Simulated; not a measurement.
# SrGe2Au2, a composed functional: a self-consistent calculation at fixed positions

Program: an electronic-structure code (development build), plane waves with its own PAW datasets. The cell is strained, with displaced atoms. It was generated, and needn't be a real material.

## Input

Lengths are in Å, energies in eV and positions fractional. Keys for the starting density, mixing and convergence are left out.

```yaml
crystal:
  lattice:
    - [-0.002008, 4.426883, -0.000414]
    - [4.425174, -0.002008, 0.000415]
    - [2.211107, 2.212913, -5.074581]
  atoms:
    - { symbol: Sr, position: [0.986218, 0.990726, 0.993867] }
    - { symbol: Ge, position: [0.383071, 0.389997, 0.244521] }
    - { symbol: Ge, position: [0.618397, 0.616676, 0.784216] }
    - { symbol: Au, position: [0.768304, 0.266346, 0.5128] }
    - { symbol: Au, position: [0.263595, 0.754132, 0.495278] }
kpoints:
  mp_grid: { grid: [3, 3, 2], shift: [0, 0, 0] }
magnetization:
  spin_polarized: false
scf:
  occupations: { method: methfessel_paxton, width: 0.0212 }
hamiltonian:
  pseudopotentials: { kind: paw }
  xc:
    exchange: pbe
    correlation: pbe
    exx: { coeff: 0.408, omega: 0.332 }
basis:
  ecutwfc: 420
```

## Result

The hybrid ran on the mesh above. Its free energy and density were then corrected to a 5×5×4 mesh, by adding the change that a PBE run showed between the two meshes.

- Free energy: -38451.5671 eV per cell, -7690.3134 eV per atom (its zero depends on the PAW datasets)
- Valence electrons: 76
- k-points at the start of the run: 10
- Spin: not polarised

Electrons near each atom are the smooth valence density's integral over a sphere (radii in Å: Sr 1.40, Ge 1.40, Au 1.40). The spheres may overlap, only waves up to 11 Å⁻¹ are summed, and the values aren't ionic charges.

| Atom | Electrons |
|---|---|
| Sr 1 | 8.08 |
| Ge 2 | 13.22 |
| Ge 3 | 13.15 |
| Au 4 | 18.04 |
| Au 5 | 18.04 |

Long-wave Fourier components of the smooth valence density, as its integral over the cell times exp(-iG·r), in electrons:

| h k l | d, Å | Re | Im |
|---|---|---|---|
| 0 0 1 | 5.075 | -21.5 | 0.82 |
| 1 0 1 | 4.058 | -12.8 | 2.65 |
| 1 0 0 | 4.057 | -9.90 | 0.59 |
| 0 1 0 | 4.057 | -11.8 | 0.80 |
| 0 1 1 | 4.056 | -7.63 | 2.21 |
| 1 -1 0 | 3.131 | 0.23 | 1.35 |
| 1 1 1 | 3.128 | 0.59 | 3.18 |
| 1 0 2 | 2.688 | 16.3 | -1.57 |
| 0 1 -1 | 2.688 | 13.6 | 0.78 |
| 1 0 -1 | 2.688 | 15.2 | 1.01 |
| 0 1 2 | 2.687 | 10.9 | -1.16 |
| 1 -1 1 | 2.665 | 27.5 | -1.23 |
| 1 -1 -1 | 2.664 | 26.5 | -0.08 |
| 1 1 0 | 2.663 | 26.6 | -2.93 |

This state isn't known to be the ground state.
